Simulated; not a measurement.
# C4Ir2Pr4, PBE: a self-consistent calculation at fixed positions

Program: an electronic-structure code (development build), plane waves with its own PAW datasets. The cell is a known structure type with other elements put in, at an estimated volume. It was generated, and needn't be a real material.

## Input

Lengths are in Å, energies in eV and positions fractional. Keys for the starting density, mixing and convergence are left out.

```yaml
crystal:
  lattice:
    - [0.0, 3.63165984, 0.0]
    - [7.26331969, 0.0, 0.0]
    - [1.81583042, 1.81583042, -6.51228955]
  atoms:
    - { symbol: C, position: [0.1677, 0.08385, 0.6646] }
    - { symbol: C, position: [0.1677, 0.58385, 0.6646] }
    - { symbol: C, position: [0.8323, 0.41615, 0.3354] }
    - { symbol: C, position: [0.8323, 0.91615, 0.3354] }
    - { symbol: Ir, position: [0.0, 0.0, 0.0] }
    - { symbol: Ir, position: [0.0, 0.5, 0.0] }
    - { symbol: Pr, position: [0.3548, 0.1774, 0.2904] }
    - { symbol: Pr, position: [0.3548, 0.6774, 0.2904] }
    - { symbol: Pr, position: [0.6452, 0.3226, 0.7096] }
    - { symbol: Pr, position: [0.6452, 0.8226, 0.7096] }
kpoints:
  mp_grid: { grid: [5, 3, 3], shift: [0.5, 0.5, 0.0] }
magnetization:
  spin_polarized: true
scf:
  occupations: { method: fermi_dirac }
hamiltonian:
  pseudopotentials: { kind: paw }
  xc: pbe
basis:
  ecutwfc: 420
```

## Result

- Free energy: -52614.3679 eV per cell, -5261.4368 eV per atom (its zero depends on the PAW datasets)
- Energy extrapolated to zero smearing: -52613.9998 eV per cell
- Valence electrons: 102
- k-points at the start of the run: 23 (the crystal's symmetry wasn't imposed)
- Spin: collinear
- Total spin moment of the cell: about 0.0 μB

Electrons near each atom are the smooth valence density's integral over a sphere (radii in Å: C 1.06, Ir 1.40, Pr 1.40). The spheres may overlap, only waves up to 11 Å⁻¹ are summed, and the values aren't ionic charges. The spin moments are the program's own, from other spheres that don't overlap.

| Atom | Electrons | Spin moment, μB |
|---|---|---|
| C 1 | 3.66 | -0.02 |
| C 2 | 3.66 | -0.02 |
| C 3 | 3.66 | 0.02 |
| C 4 | 3.66 | 0.02 |
| Ir 5 | 15.92 | 0.00 |
| Ir 6 | 15.92 | 0.00 |
| Pr 7 | 10.52 | -1.44 |
| Pr 8 | 10.52 | -1.44 |
| Pr 9 | 10.52 | 1.44 |
| Pr 10 | 10.52 | 1.44 |

Long-wave Fourier components of the smooth valence density, as its integral over the cell times exp(-iG·r), in electrons:

| h k l | d, Å | Re | Im |
|---|---|---|---|
| 0 0 1 | 6.512 | 11.9 | 0.00 |
| 0 2 1 | 3.498 | 11.5 | 0.00 |
| 1 0 1 | 3.498 | 11.5 | 0.00 |
| 0 2 0 | 3.498 | 11.5 | 0.00 |
| 1 0 0 | 3.498 | 11.5 | 0.00 |
| 0 0 2 | 3.256 | -4.89 | 0.00 |
| 0 2 2 | 2.786 | 28.0 | 0.00 |
| 1 0 2 | 2.786 | 28.0 | 0.00 |
| 0 2 -1 | 2.786 | 28.0 | 0.00 |
| 1 0 -1 | 2.786 | 28.0 | 0.00 |
| 1 -2 0 | 2.568 | 41.5 | 0.00 |
| 1 2 1 | 2.568 | 41.5 | 0.00 |
| 1 2 2 | 2.389 | 7.64 | 0.00 |
| 1 -2 1 | 2.389 | 7.64 | 0.00 |

This state isn't known to be the ground state. An open f shell has many self-consistent states, and a run often ends in a higher one.
